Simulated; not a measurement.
# Si2Cu2La, a composed functional: a self-consistent calculation at fixed positions

Program: an electronic-structure code (development build), plane waves with its own PAW datasets. The cell is a known structure type with other elements put in, at an estimated volume. It was generated, and needn't be a real material.

## Input

Lengths are in Å, energies in eV and positions fractional. Keys for the starting density, mixing and convergence are left out.

```yaml
crystal:
  lattice:
    - [0.0, 4.161964, 0.0]
    - [4.161964, 0.0, 0.0]
    - [2.080982, 2.080982, -4.979153]
  atoms:
    - { symbol: Si, position: [0.389, 0.389, 0.222] }
    - { symbol: Si, position: [0.611, 0.611, 0.778] }
    - { symbol: Cu, position: [0.75, 0.25, 0.5] }
    - { symbol: Cu, position: [0.25, 0.75, 0.5] }
    - { symbol: La, position: [0.0, 0.0, 0.0] }
kpoints:
  mp_grid: { grid: [5, 5, 4], shift: [0.0, 0.0, 0.0] }
magnetization:
  spin_polarized: false
scf:
  occupations: { method: gaussian, width: 0.0832 }
  lower_state_search: "off"
hamiltonian:
  pseudopotentials: { kind: paw }
  xc: { exchange: { b88: 0.31, slater: 0.69 }, correlation: lyp }
basis:
  ecutwfc: 420
```

## Result

- Free energy: -20424.4368 eV per cell, -4084.8874 eV per atom (its zero depends on the PAW datasets)
- Energy extrapolated to zero smearing: -20424.4344 eV per cell
- Valence electrons: 57
- k-points at the start of the run: 33
- Spin: not polarised

Electrons near each atom are the smooth valence density's integral over a sphere (radii in Å: Si 1.40, Cu 1.40, La 1.40). The spheres may overlap, only waves up to 11 Å⁻¹ are summed, and the values aren't ionic charges.

| Atom | Electrons |
|---|---|
| Si 1 | 3.67 |
| Si 2 | 3.67 |
| Cu 3 | 18.70 |
| Cu 4 | 18.70 |
| La 5 | 8.29 |

Long-wave Fourier components of the smooth valence density, as its integral over the cell times exp(-iG·r), in electrons:

| h k l | d, Å | Re | Im |
|---|---|---|---|
| 0 0 1 | 4.979 | -25.9 | 0.00 |
| 0 1 0 | 3.840 | 2.82 | 0.00 |
| 0 1 1 | 3.840 | 2.82 | 0.00 |
| 1 0 0 | 3.840 | 2.82 | 0.00 |
| 1 0 1 | 3.840 | 2.82 | 0.00 |
| 1 1 1 | 2.943 | -23.0 | 0.00 |
| 1 -1 0 | 2.943 | -23.0 | 0.00 |
| 0 1 2 | 2.595 | 3.61 | 0.00 |
| 0 1 -1 | 2.595 | 3.61 | 0.00 |
| 1 0 2 | 2.595 | 3.61 | 0.00 |
| 1 0 -1 | 2.595 | 3.61 | 0.00 |
| 1 1 0 | 2.534 | 29.7 | 0.00 |
| 1 1 2 | 2.534 | 29.7 | 0.00 |
| 1 -1 1 | 2.534 | 29.7 | 0.00 |

This state isn't known to be the ground state.
